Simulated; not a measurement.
# ZrB12, a composed functional: a self-consistent calculation at fixed positions

Program: an electronic-structure code (development build), plane waves with its own PAW datasets. The cell matches entry 8100740 of the Crystallography Open Database, at 1.035 times its volume per atom.

## Input

Lengths are in Å, energies in eV and positions fractional. Keys for the starting density, mixing and convergence are left out.

```yaml
crystal:
  lattice:
    - [0.0, 3.74458199, 3.74458199]
    - [3.74458199, 0.0, 3.74458199]
    - [3.74458199, 3.74458199, 0.0]
  atoms:
    - { symbol: Zr, position: [0.0, 0.0, 0.0] }
    - { symbol: B, position: [0.83964, 0.5, 0.5] }
    - { symbol: B, position: [0.83964, 0.5, 0.16036] }
    - { symbol: B, position: [0.5, 0.83964, 0.16036] }
    - { symbol: B, position: [0.5, 0.83964, 0.5] }
    - { symbol: B, position: [0.16036, 0.5, 0.5] }
    - { symbol: B, position: [0.5, 0.16036, 0.5] }
    - { symbol: B, position: [0.5, 0.16036, 0.83964] }
    - { symbol: B, position: [0.16036, 0.5, 0.83964] }
    - { symbol: B, position: [0.16036, 0.83964, 0.5] }
    - { symbol: B, position: [0.5, 0.5, 0.83964] }
    - { symbol: B, position: [0.5, 0.5, 0.16036] }
    - { symbol: B, position: [0.83964, 0.16036, 0.5] }
kpoints:
  mp_grid: { grid: [4, 4, 4], shift: [0.0, 0.0, 0.0] }
magnetization:
  spin_polarized: false
scf:
  occupations: { method: cold, width: 0.028 }
  lower_state_search: "off"
hamiltonian:
  pseudopotentials: { kind: paw }
  xc: { exchange: { pbe: 0.85, rpbe: 0.15 }, correlation: pbesol }
basis:
  ecutwfc: 420
```

## Result

- Free energy: -6074.8987 eV per cell, -467.2999 eV per atom (its zero depends on the PAW datasets)
- Energy extrapolated to zero smearing: -6074.8981 eV per cell
- Valence electrons: 48
- k-points at the start of the run: 8
- Spin: not polarised

Electrons near each atom are the smooth valence density's integral over a sphere (radii in Å: Zr 1.40, B 1.15). The spheres may overlap, only waves up to 11 Å⁻¹ are summed, and the values aren't ionic charges.

| Atom | Electrons |
|---|---|
| Zr 1 | 9.93 |
| B 2 | 3.43 |
| B 3 | 3.43 |
| B 4 | 3.43 |
| B 5 | 3.43 |
| B 6 | 3.43 |
| B 7 | 3.43 |
| B 8 | 3.43 |
| B 9 | 3.43 |
| B 10 | 3.43 |
| B 11 | 3.43 |
| B 12 | 3.43 |
| B 13 | 3.43 |

Long-wave Fourier components of the smooth valence density, as its integral over the cell times exp(-iG·r), in electrons:

| h k l | d, Å | Re | Im |
|---|---|---|---|
| 0 1 0 | 4.324 | 2.38 | 0.00 |
| 1 0 0 | 4.324 | 2.38 | 0.00 |
| 1 1 1 | 4.324 | 2.38 | 0.00 |
| 0 0 1 | 4.324 | 2.38 | 0.00 |
| 0 1 1 | 3.745 | 6.68 | 0.00 |
| 1 0 1 | 3.745 | 6.68 | 0.00 |
| 1 1 0 | 3.745 | 6.68 | 0.00 |
| 0 1 -1 | 2.648 | 1.35 | 0.00 |
| 1 0 -1 | 2.648 | 1.35 | 0.00 |
| 1 1 2 | 2.648 | 1.35 | 0.00 |
| 1 2 1 | 2.648 | 1.35 | 0.00 |
| 1 -1 0 | 2.648 | 1.35 | 0.00 |
| 2 1 1 | 2.648 | 1.35 | 0.00 |
| 0 1 2 | 2.258 | 6.24 | 0.00 |

This state isn't known to be the ground state.
